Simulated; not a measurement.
# Ni3BPr, HSE06: a self-consistent calculation at fixed positions

Program: an electronic-structure code (development build), plane waves with its own PAW datasets. The cell is a known structure type with other elements put in, at an estimated volume. It was generated, and needn't be a real material.

## Input

Lengths are in Å, energies in eV and positions fractional. Keys for the starting density, mixing and convergence are left out.

```yaml
crystal:
  lattice:
    - [3.75922505, 0.0, 0.0]
    - [0.0, 3.75922505, 0.0]
    - [0.0, 0.0, 4.76231214]
  atoms:
    - { symbol: Ni, position: [0.0, 0.5, 0.5], spin: 2.0 }
    - { symbol: Ni, position: [0.5, 0.0, 0.5], spin: -2.0 }
    - { symbol: B, position: [0.5, 0.5, 0.665] }
    - { symbol: Pr, position: [0.0, 0.0, 0.0], spin: 2.0 }
    - { symbol: Ni, position: [0.5, 0.5, 0.1076], spin: -2.0 }
kpoints:
  mp_grid: { grid: [5, 5, 4], shift: [0, 0, 0] }
magnetization:
  spin_polarized: true
scf:
  occupations: { method: fermi_dirac, width: 0.1106 }
hamiltonian:
  pseudopotentials: { kind: paw }
  xc: hse06
basis:
  ecutwfc: 420
```

## Result

- Free energy: -24608.3799 eV per cell, -4921.6760 eV per atom (its zero depends on the PAW datasets)
- Energy extrapolated to zero smearing: -24608.3626 eV per cell
- Valence electrons: 70
- k-points at the start of the run: 27
- Spin: collinear
- Total spin moment of the cell: about 2.0 μB

Electrons near each atom are the smooth valence density's integral over a sphere (radii in Å: Ni 1.38, B 1.15, Pr 1.40). The spheres may overlap, only waves up to 11 Å⁻¹ are summed, and the values aren't ionic charges. The spin moments are the program's own, from other spheres that don't overlap.

| Atom | Electrons | Spin moment, μB |
|---|---|---|
| Ni 1 | 17.99 | -0.01 |
| Ni 2 | 17.99 | -0.04 |
| B 3 | 2.92 | -0.01 |
| Pr 4 | 10.59 | 1.97 |
| Ni 5 | 17.93 | -0.04 |

Long-wave Fourier components of the smooth valence density, as its integral over the cell times exp(-iG·r), in electrons:

| h k l | d, Å | Re | Im |
|---|---|---|---|
| 0 0 1 | 4.762 | -11.7 | -8.08 |
| 0 1 0 | 3.759 | -9.49 | 0.00 |
| 1 0 0 | 3.759 | -9.49 | 0.00 |
| 0 1 1 | 2.951 | -4.55 | 7.32 |
| 0 1 -1 | 2.951 | -4.55 | -7.32 |
| 1 0 1 | 2.951 | -4.55 | 7.32 |
| 1 0 -1 | 2.951 | -4.53 | -7.31 |
| 1 1 0 | 2.658 | -7.08 | 0.00 |
| 1 -1 0 | 2.658 | -7.08 | 0.00 |
| 0 0 2 | 2.381 | 29.9 | -12.4 |
| 1 1 1 | 2.321 | 35.9 | -6.70 |
| 1 1 -1 | 2.321 | 35.9 | 6.70 |
| 1 -1 1 | 2.321 | 35.9 | -6.70 |
| 1 -1 -1 | 2.321 | 35.9 | 6.70 |

This state isn't known to be the ground state. A hybrid can settle in a wrong state on a partly filled d or f shell, so these values are doubtful.
